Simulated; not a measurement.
# CH4, BLYP: a self-consistent calculation at fixed positions

Program: an electronic-structure code (development build), plane waves with its own PAW datasets. The system is an isolated atom, molecule or cluster in a periodic box.

## Input

Lengths are in Å, energies in eV and positions fractional. Keys for the starting density, mixing and convergence are left out.

```yaml
crystal:
  lattice:
    - [10.413334, 0.0, 0.0]
    - [0.0, 9.965136, 0.0]
    - [0.0, 0.0, 10.065218]
  atoms:
    - { symbol: C, position: [0.495590834, 0.500882486, 0.47657547] }
    - { symbol: H, position: [0.592450949, 0.550986677, 0.449617678] }
    - { symbol: H, position: [0.407549051, 0.574120789, 0.470781331] }
    - { symbol: H, position: [0.500282479, 0.475668974, 0.578355445] }
    - { symbol: H, position: [0.484802376, 0.425879211, 0.421644555] }
kpoints:
  mp_grid: { grid: [1, 1, 1], shift: [0.0, 0.0, 0.0] }
magnetization:
  spin_polarized: false
scf:
  occupations: { method: gaussian, width: 0.0902 }
  lower_state_search: "off"
hamiltonian:
  pseudopotentials: { kind: paw }
  xc: blyp
basis:
  ecutwfc: 420
```

## Result

- Free energy: -316.0089 eV per cell, -63.2018 eV per atom (its zero depends on the PAW datasets)
- Energy extrapolated to zero smearing: -316.0089 eV per cell
- Valence electrons: 8
- k-points at the start of the run: 1
- Spin: not polarised

Electrons near each atom are the smooth valence density's integral over a sphere (radii in Å: C 1.06, H 0.66). The spheres may overlap, only waves up to 11 Å⁻¹ are summed, and the values aren't ionic charges.

| Atom | Electrons |
|---|---|
| C 1 | 4.65 |
| H 2 | 0.80 |
| H 3 | 0.78 |
| H 4 | 0.92 |
| H 5 | 1.10 |

Long-wave Fourier components of the smooth valence density, as its integral over the cell times exp(-iG·r), in electrons:

| h k l | d, Å | Re | Im |
|---|---|---|---|
| 1 0 0 | 10.413 | -7.37 | -0.20 |
| 0 0 1 | 10.065 | -7.33 | -1.04 |
| 0 1 0 | 9.965 | -7.39 | 0.19 |
| 1 0 1 | 7.237 | 6.76 | 1.11 |
| 1 0 -1 | 7.237 | 6.76 | -0.73 |
| 1 1 0 | 7.200 | 6.85 | 0.08 |
| 1 -1 0 | 7.200 | 6.80 | 0.23 |
| 0 1 1 | 7.082 | 6.83 | 0.71 |
| 0 1 -1 | 7.082 | 6.73 | -1.14 |
| 1 1 1 | 5.856 | -6.33 | -0.84 |
| 1 1 -1 | 5.856 | -6.26 | 0.76 |
| 1 -1 1 | 5.856 | -6.22 | -1.10 |
| 1 -1 -1 | 5.856 | -6.25 | 0.58 |
| 2 0 0 | 5.207 | 5.80 | 0.34 |

This state isn't known to be the ground state.
